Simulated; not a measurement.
# LuF6Cr, PBE: a self-consistent calculation at fixed positions

Program: an electronic-structure code (development build), plane waves with its own PAW datasets. The cell is a known structure type with other elements put in, then strained and with its atoms displaced. It was generated, and needn't be a real material.

## Input

Lengths are in Å, energies in eV and positions fractional. Keys for the starting density, mixing and convergence are left out.

```yaml
crystal:
  lattice:
    - [3.427077, 2.049808, 2.26693]
    - [-3.401913, 2.017183, 2.257098]
    - [-0.015672, -4.046959, 2.244044]
  atoms:
    - { symbol: Lu, position: [0.498954, 0.506365, 0.496412] }
    - { symbol: F, position: [0.259737, 0.87061, 0.254563] }
    - { symbol: F, position: [0.268486, 0.272868, 0.887887] }
    - { symbol: F, position: [0.898162, 0.270316, 0.273621] }
    - { symbol: F, position: [0.761049, 0.114819, 0.734863] }
    - { symbol: F, position: [0.117981, 0.755718, 0.752411] }
    - { symbol: F, position: [0.747006, 0.719252, 0.120507] }
    - { symbol: Cr, position: [0.99877, 2.4e-05, 0.023582] }
kpoints:
  mp_grid: { grid: [4, 4, 4], shift: [0.0, 0.5, 0.0] }
magnetization:
  spin_polarized: false
scf:
  occupations: { method: fermi_dirac }
  lower_state_search: "off"
hamiltonian:
  pseudopotentials: { kind: paw }
  xc: pbe
basis:
  ecutwfc: 420
```

## Result

- Free energy: -22963.9995 eV per cell, -2870.4999 eV per atom (its zero depends on the PAW datasets)
- Energy extrapolated to zero smearing: -22963.8289 eV per cell
- Valence electrons: 81
- k-points at the start of the run: 32
- Spin: not polarised

Electrons near each atom are the smooth valence density's integral over a sphere (radii in Å: Lu 1.40, F 0.96, Cr 1.40). The spheres may overlap, only waves up to 11 Å⁻¹ are summed, and the values aren't ionic charges.

| Atom | Electrons |
|---|---|
| Lu 1 | 22.39 |
| F 2 | 6.82 |
| F 3 | 6.73 |
| F 4 | 6.80 |
| F 5 | 6.77 |
| F 6 | 6.79 |
| F 7 | 6.77 |
| Cr 8 | 16.62 |

Long-wave Fourier components of the smooth valence density, as its integral over the cell times exp(-iG·r), in electrons:

| h k l | d, Å | Re | Im |
|---|---|---|---|
| 0 0 1 | 4.510 | -1.28 | -2.27 |
| 1 0 0 | 4.492 | -0.06 | -0.54 |
| 0 1 0 | 4.461 | -2.58 | 1.20 |
| 1 0 -1 | 3.500 | 23.5 | 0.03 |
| 0 1 -1 | 3.471 | 22.1 | -0.28 |
| 1 -1 0 | 3.414 | 23.9 | 0.74 |
| 1 1 0 | 2.964 | 29.6 | -1.22 |
| 1 0 1 | 2.939 | 28.0 | -1.78 |
| 0 1 1 | 2.938 | 28.1 | 0.65 |
| 1 1 -1 | 2.779 | 1.42 | 1.51 |
| 1 -1 -1 | 2.729 | 1.51 | -1.34 |
| 1 -1 1 | 2.716 | 0.59 | -2.92 |
| 1 1 1 | 2.256 | -29.0 | 1.04 |
| 0 0 2 | 2.255 | 4.52 | -0.75 |

This state isn't known to be the ground state.
